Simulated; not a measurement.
# Os3Ge, r2SCAN: a self-consistent calculation at fixed positions

Program: an electronic-structure code (development build), plane waves with its own PAW datasets. The cell is a known structure type with other elements put in, at an estimated volume. It was generated, and needn't be a real material.

## Input

Lengths are in Å, energies in eV and positions fractional. Keys for the starting density, mixing and convergence are left out.

```yaml
crystal:
  lattice:
    - [3.758382, 0.0, 0.0]
    - [0.0, 3.758382, 0.0]
    - [0.0, 0.0, 3.758382]
  atoms:
    - { symbol: Os, position: [0.0, 0.5, 0.5] }
    - { symbol: Os, position: [0.5, 0.0, 0.5] }
    - { symbol: Os, position: [0.5, 0.5, 0.0] }
    - { symbol: Ge, position: [0.0, 0.0, 0.0] }
kpoints:
  mp_grid: { grid: [5, 5, 5], shift: [0.0, 0.0, 0.0] }
magnetization:
  spin_polarized: false
scf:
  occupations: { method: fermi_dirac, width: 0.0341 }
  lower_state_search: "off"
hamiltonian:
  pseudopotentials: { kind: paw }
  xc: r2scan
basis:
  ecutwfc: 500
```

## Result

- Free energy: -38492.7140 eV per cell, -9623.1785 eV per atom (its zero depends on the PAW datasets)
- Energy extrapolated to zero smearing: -38492.6961 eV per cell
- Valence electrons: 62
- k-points at the start of the run: 10
- Spin: not polarised

Electrons near each atom are the smooth valence density's integral over a sphere (radii in Å: Os 1.40, Ge 1.40). The spheres may overlap, only waves up to 11 Å⁻¹ are summed, and the values aren't ionic charges.

| Atom | Electrons |
|---|---|
| Os 1 | 15.37 |
| Os 2 | 15.37 |
| Os 3 | 15.37 |
| Ge 4 | 13.67 |

Long-wave Fourier components of the smooth valence density, as its integral over the cell times exp(-iG·r), in electrons:

| h k l | d, Å | Re | Im |
|---|---|---|---|
| 0 0 1 | 3.758 | -0.25 | 0.00 |
| 0 1 0 | 3.758 | -0.25 | 0.00 |
| 1 0 0 | 3.758 | -0.25 | 0.00 |
| 0 1 1 | 2.658 | 1.01 | 0.00 |
| 0 1 -1 | 2.658 | 1.01 | 0.00 |
| 1 0 1 | 2.658 | 1.01 | 0.00 |
| 1 0 -1 | 2.658 | 1.01 | 0.00 |
| 1 1 0 | 2.658 | 1.01 | 0.00 |
| 1 -1 0 | 2.658 | 1.01 | 0.00 |
| 1 1 1 | 2.170 | 25.4 | 0.00 |
| 1 1 -1 | 2.170 | 25.4 | 0.00 |
| 1 -1 1 | 2.170 | 25.4 | 0.00 |
| 1 -1 -1 | 2.170 | 25.4 | 0.00 |
| 0 0 2 | 1.879 | 20.4 | 0.00 |

This state isn't known to be the ground state.
